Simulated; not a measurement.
# Mg2Al2F10, PBE: a self-consistent calculation at fixed positions

Program: an electronic-structure code (development build), plane waves with its own PAW datasets. The cell is a slab in vacuum. It was generated, and needn't be a real material.

## Input

Lengths are in Å, energies in eV and positions fractional. Keys for the starting density, mixing and convergence are left out.

```yaml
crystal:
  lattice:
    - [3.482355, 0.0, 0.0]
    - [1.725426, 4.664377, 0.0]
    - [0.0, 0.0, 25.29698049]
  atoms:
    - { symbol: Mg, position: [0.021457, 0.027341, 0.33600848] }
    - { symbol: Mg, position: [0.48337, 0.158512, 0.5204435] }
    - { symbol: Al, position: [0.73172, 0.588003, 0.42321615] }
    - { symbol: Al, position: [0.130643, 0.764208, 0.6066735] }
    - { symbol: F, position: [0.63922, 0.859341, 0.46912376] }
    - { symbol: F, position: [0.029431, 0.069972, 0.64637035] }
    - { symbol: F, position: [0.899309, 0.318018, 0.3759765] }
    - { symbol: F, position: [0.35963, 0.487016, 0.55964186] }
    - { symbol: F, position: [0.229606, 0.602192, 0.42838609] }
    - { symbol: F, position: [0.670043, 0.756594, 0.60452945] }
    - { symbol: F, position: [0.641136, 0.851401, 0.37556641] }
    - { symbol: F, position: [0.07021, 0.976389, 0.55406406] }
    - { symbol: F, position: [0.837755, 0.371384, 0.47424467] }
    - { symbol: F, position: [0.313388, 0.523393, 0.66399152] }
kpoints:
  mp_grid: { grid: [6, 4, 1], shift: [0.0, 0.5, 0.0] }
magnetization:
  spin_polarized: false
scf:
  occupations: { method: methfessel_paxton, width: 0.2384 }
  lower_state_search: "off"
hamiltonian:
  pseudopotentials: { kind: paw }
  xc: pbe
efield:
  axis: 3
  dipole_correction: true
  amplitude: 0.091
basis:
  ecutwfc: 420
```

## Result

- Free energy: -13017.9085 eV per cell, -929.8506 eV per atom (its zero depends on the PAW datasets)
- Energy extrapolated to zero smearing: -13017.9014 eV per cell
- Valence electrons: 96
- k-points at the start of the run: 12
- Spin: not polarised

Electrons near each atom are the smooth valence density's integral over a sphere (radii in Å: Mg 1.40, Al 1.40, F 0.96). The spheres may overlap, only waves up to 11 Å⁻¹ are summed, and the values aren't ionic charges.

| Atom | Electrons |
|---|---|
| Mg 1 | 9.68 |
| Mg 2 | 9.63 |
| Al 3 | 6.50 |
| Al 4 | 5.99 |
| F 5 | 6.85 |
| F 6 | 6.61 |
| F 7 | 6.87 |
| F 8 | 6.83 |
| F 9 | 6.88 |
| F 10 | 6.88 |
| F 11 | 6.81 |
| F 12 | 6.86 |
| F 13 | 6.85 |
| F 14 | 6.53 |

Long-wave Fourier components of the smooth valence density, as its integral over the cell times exp(-iG·r), in electrons:

| h k l | d, Å | Re | Im |
|---|---|---|---|
| 0 0 1 | 25.297 | -76.1 | -1.32 |
| 0 0 2 | 12.649 | 31.4 | 1.14 |
| 0 0 3 | 8.432 | 6.77 | 0.51 |
| 0 0 4 | 6.324 | -17.5 | -2.69 |
| 0 0 5 | 5.059 | 4.66 | 4.57 |
| 0 1 0 | 4.664 | 6.88 | 2.13 |
| 0 1 1 | 4.587 | -5.99 | -6.88 |
| 0 1 -1 | 4.587 | -1.95 | 3.74 |
| 0 1 2 | 4.376 | 0.06 | 1.95 |
| 0 1 -2 | 4.376 | -3.91 | -2.86 |
| 0 0 6 | 4.216 | 11.3 | -5.21 |
| 0 1 3 | 4.082 | 5.57 | 12.0 |
| 0 1 -3 | 4.082 | 4.39 | -3.32 |
| 0 1 4 | 3.754 | -6.16 | -24.9 |

This state isn't known to be the ground state.
